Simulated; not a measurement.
# Cs3F6Tl, PBEsol with spin-orbit coupling: a self-consistent calculation at fixed positions

Program: an electronic-structure code (development build), plane waves with its own PAW datasets. The cell is a known structure type with other elements put in, then strained and with its atoms displaced. It was generated, and needn't be a real material.

## Input

Lengths are in Å, energies in eV and positions fractional. Keys for the starting density, mixing and convergence are left out.

```yaml
crystal:
  lattice:
    - [-0.129321, 6.911668, 0.128342]
    - [6.609727, -0.129321, 0.117464]
    - [3.155388, 3.298504, -4.55893]
  atoms:
    - { symbol: Cs, position: [0.510094, 0.501116, 0.992018] }
    - { symbol: F, position: [0.216692, 0.178178, 0.575251] }
    - { symbol: F, position: [0.797209, 0.790073, 0.414067] }
    - { symbol: Cs, position: [0.748073, 0.235845, 0.535685] }
    - { symbol: Cs, position: [0.255699, 0.777804, 0.492793] }
    - { symbol: F, position: [0.016744, 0.306524, 0.957745] }
    - { symbol: F, position: [0.292865, 0.018865, 0.978272] }
    - { symbol: F, position: [0.981169, 0.713813, 0.008372] }
    - { symbol: F, position: [0.695989, 0.001254, 0.007997] }
    - { symbol: Tl, position: [0.005259, 0.99416, 0.991498] }
kpoints:
  mp_grid: { grid: [3, 4, 4], shift: [0.0, 0.5, 0.5] }
magnetization:
  noncollinear: true
  spin_orbit: true
scf:
  occupations: { method: fermi_dirac }
hamiltonian:
  pseudopotentials: { kind: paw_fr }
  xc: pbesol
basis:
  ecutwfc: 420
```

## Result

- Free energy: -32906.6561 eV per cell, -3290.6656 eV per atom (its zero depends on the PAW datasets)
- Energy extrapolated to zero smearing: -32906.6561 eV per cell
- Valence electrons: 82
- k-points at the start of the run: 24
- Spin: spinor wavefunctions, with every site's spin moment under 0.01 μB

Electrons near each atom are the smooth valence density's integral over a sphere (radii in Å: Cs 1.40, F 0.96, Tl 1.40). The spheres may overlap, only waves up to 11 Å⁻¹ are summed, and the values aren't ionic charges.

| Atom | Electrons |
|---|---|
| Cs 1 | 6.70 |
| F 2 | 6.76 |
| F 3 | 6.75 |
| Cs 4 | 6.73 |
| Cs 5 | 6.73 |
| F 6 | 6.74 |
| F 7 | 6.77 |
| F 8 | 6.85 |
| F 9 | 6.73 |
| Tl 10 | 12.58 |

Long-wave Fourier components of the smooth valence density, as its integral over the cell times exp(-iG·r), in electrons:

| h k l | d, Å | Re | Im |
|---|---|---|---|
| 1 0 0 | 5.662 | 16.4 | -0.12 |
| 0 1 0 | 5.491 | 19.8 | 0.17 |
| 1 0 1 | 5.453 | 16.5 | 1.71 |
| 0 1 1 | 5.303 | 17.6 | 0.51 |
| 1 -1 0 | 4.868 | 11.3 | -3.66 |
| 1 1 1 | 4.681 | 10.3 | 2.96 |
| 0 0 1 | 4.677 | 18.4 | 3.27 |
| 2 0 1 | 3.452 | 32.7 | -1.64 |
| 1 1 0 | 3.400 | 0.44 | -0.84 |
| 1 -1 -1 | 3.374 | 3.89 | 1.26 |
| 1 -1 1 | 3.372 | 3.33 | -0.40 |
| 0 2 1 | 3.301 | 30.3 | 1.73 |
| 1 1 2 | 3.224 | 4.02 | -2.23 |
| 2 -1 0 | 2.967 | -5.04 | -1.97 |

This state isn't known to be the ground state.
